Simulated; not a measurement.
# Si2Sr2Pr2, a composed functional +U: a self-consistent calculation at fixed positions

Program: an electronic-structure code (development build), plane waves with its own PAW datasets. The cell is a known structure type with other elements put in, then strained and with its atoms displaced. It was generated, and needn't be a real material.

## Input

Lengths are in Å, energies in eV and positions fractional. Keys for the starting density, mixing and convergence are left out.

```yaml
crystal:
  lattice:
    - [4.525637, 0.002524, -0.000931]
    - [-2.260633, 3.920701, 0.001316]
    - [-0.001744, 0.00184, 8.483889]
  atoms:
    - { symbol: Si, position: [0.337697, 0.677186, 0.750313] }
    - { symbol: Si, position: [0.661875, 0.329882, 0.259462] }
    - { symbol: Sr, position: [0.330515, 0.658545, 0.249047] }
    - { symbol: Sr, position: [0.652747, 0.318405, 0.758065] }
    - { symbol: Pr, position: [0.99433, 0.984306, 0.995767] }
    - { symbol: Pr, position: [0.991963, 0.004447, 0.501405] }
kpoints:
  mp_grid: { grid: [5, 5, 2], shift: [0.0, 0.0, 0.0] }
magnetization:
  spin_polarized: false
scf:
  occupations: { method: cold, width: 0.0581 }
hamiltonian:
  pseudopotentials: { kind: paw }
  xc:
    exchange: { pbe: { weight: 1.0, kappa: 1.029, mu: 0.1366 } }
    correlation: pbe
  hubbard:
    projectors: all-electron-ortho-atomic
    sites: [{ species: Pr, l: f, u_eff: 4.31 }]
basis:
  ecutwfc: 420
```

## Result

- Free energy: -21920.3949 eV per cell, -3653.3992 eV per atom (its zero depends on the PAW datasets)
- Energy extrapolated to zero smearing: -21920.3939 eV per cell
- Valence electrons: 54
- k-points at the start of the run: 26
- Spin: not polarised

Electrons near each atom are the smooth valence density's integral over a sphere (radii in Å: Si 1.40, Sr 1.40, Pr 1.40). The spheres may overlap, only waves up to 11 Å⁻¹ are summed, and the values aren't ionic charges.

| Atom | Electrons |
|---|---|
| Si 1 | 3.44 |
| Si 2 | 3.42 |
| Sr 3 | 8.46 |
| Sr 4 | 8.48 |
| Pr 5 | 10.41 |
| Pr 6 | 10.39 |

Eigenvalues of the Hubbard occupation matrices (for one spin):

- Pr 5 4f: 0.01 0.01 0.01 0.01 0.03 0.03 0.99
- Pr 6 4f: 0.01 0.01 0.01 0.01 0.03 0.03 0.99

Long-wave Fourier components of the smooth valence density, as its integral over the cell times exp(-iG·r), in electrons:

| h k l | d, Å | Re | Im |
|---|---|---|---|
| 0 0 1 | 8.484 | 0.29 | 0.40 |
| 0 0 2 | 4.242 | -1.42 | 1.17 |
| 0 1 0 | 3.922 | 7.57 | 0.16 |
| 1 0 0 | 3.922 | 6.72 | 0.32 |
| 1 -1 0 | 3.918 | 7.25 | 0.18 |
| 0 1 1 | 3.561 | 6.54 | 1.77 |
| 1 0 -1 | 3.560 | 6.38 | 0.26 |
| 1 0 1 | 3.560 | -6.65 | -0.24 |
| 0 1 -1 | 3.559 | -6.80 | -0.29 |
| 1 -1 -1 | 3.558 | -6.88 | -1.09 |
| 1 -1 1 | 3.556 | 6.65 | -1.11 |
| 0 1 2 | 2.880 | 15.9 | 0.61 |
| 1 0 -2 | 2.880 | 16.4 | 0.81 |
| 1 0 2 | 2.880 | 15.4 | 0.61 |

This state isn't known to be the ground state.
